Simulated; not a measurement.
# Br6SeRb2, HSE06: a self-consistent calculation at fixed positions

Program: an electronic-structure code (development build), plane waves with its own PAW datasets. The cell is a known structure type with other elements put in, at an estimated volume. It was generated, and needn't be a real material.

## Input

Lengths are in Å, energies in eV and positions fractional. Keys for the starting density, mixing and convergence are left out.

```yaml
crystal:
  lattice:
    - [0.0, 5.352521, 5.352521]
    - [5.352521, 0.0, 5.352521]
    - [5.352521, 5.352521, 0.0]
  atoms:
    - { symbol: Br, position: [0.7518, 0.2482, 0.2482] }
    - { symbol: Br, position: [0.2482, 0.7518, 0.2482] }
    - { symbol: Br, position: [0.2482, 0.7518, 0.7518] }
    - { symbol: Br, position: [0.7518, 0.2482, 0.7518] }
    - { symbol: Br, position: [0.2482, 0.2482, 0.7518] }
    - { symbol: Br, position: [0.7518, 0.7518, 0.2482] }
    - { symbol: Se, position: [0.0, 0.0, 0.0] }
    - { symbol: Rb, position: [0.25, 0.25, 0.25] }
    - { symbol: Rb, position: [0.75, 0.75, 0.75] }
kpoints:
  mp_grid: { grid: [2, 2, 2], shift: [0, 0, 0] }
magnetization:
  spin_polarized: false
scf:
  occupations: { method: fermi_dirac }
hamiltonian:
  pseudopotentials: { kind: paw }
  xc: hse06
basis:
  ecutwfc: 420
```

## Result

The hybrid ran on the mesh above. Its free energy and density were then corrected to a 3×3×3 mesh, by adding the change that a PBE run showed between the two meshes.

- Free energy: -28728.3552 eV per cell, -3192.0395 eV per atom (its zero depends on the PAW datasets)
- Valence electrons: 76
- k-points at the start of the run: 3
- Spin: not polarised

Electrons near each atom are the smooth valence density's integral over a sphere (radii in Å: Br 1.40, Se 1.40, Rb 1.40). The spheres may overlap, only waves up to 11 Å⁻¹ are summed, and the values aren't ionic charges.

| Atom | Electrons |
|---|---|
| Br 1 | 6.02 |
| Br 2 | 6.02 |
| Br 3 | 6.02 |
| Br 4 | 6.02 |
| Br 5 | 6.02 |
| Br 6 | 6.02 |
| Se 7 | 14.53 |
| Rb 8 | 7.44 |
| Rb 9 | 7.44 |

Long-wave Fourier components of the smooth valence density, as its integral over the cell times exp(-iG·r), in electrons:

| h k l | d, Å | Re | Im |
|---|---|---|---|
| 0 0 1 | 6.181 | 14.6 | 0.00 |
| 0 1 0 | 6.181 | 14.6 | 0.00 |
| 1 0 0 | 6.181 | 14.6 | 0.00 |
| 1 1 1 | 6.181 | 14.6 | 0.00 |
| 0 1 1 | 5.353 | 10.9 | 0.00 |
| 1 0 1 | 5.353 | 10.9 | 0.00 |
| 1 1 0 | 5.353 | 10.9 | 0.00 |
| 0 1 -1 | 3.785 | 14.4 | 0.00 |
| 1 0 -1 | 3.785 | 14.4 | 0.00 |
| 1 1 2 | 3.785 | 14.4 | 0.00 |
| 1 -1 0 | 3.785 | 14.4 | 0.00 |
| 1 2 1 | 3.785 | 14.4 | 0.00 |
| 2 1 1 | 3.785 | 14.4 | 0.00 |
| 0 1 2 | 3.228 | 11.0 | 0.00 |

This state isn't known to be the ground state.
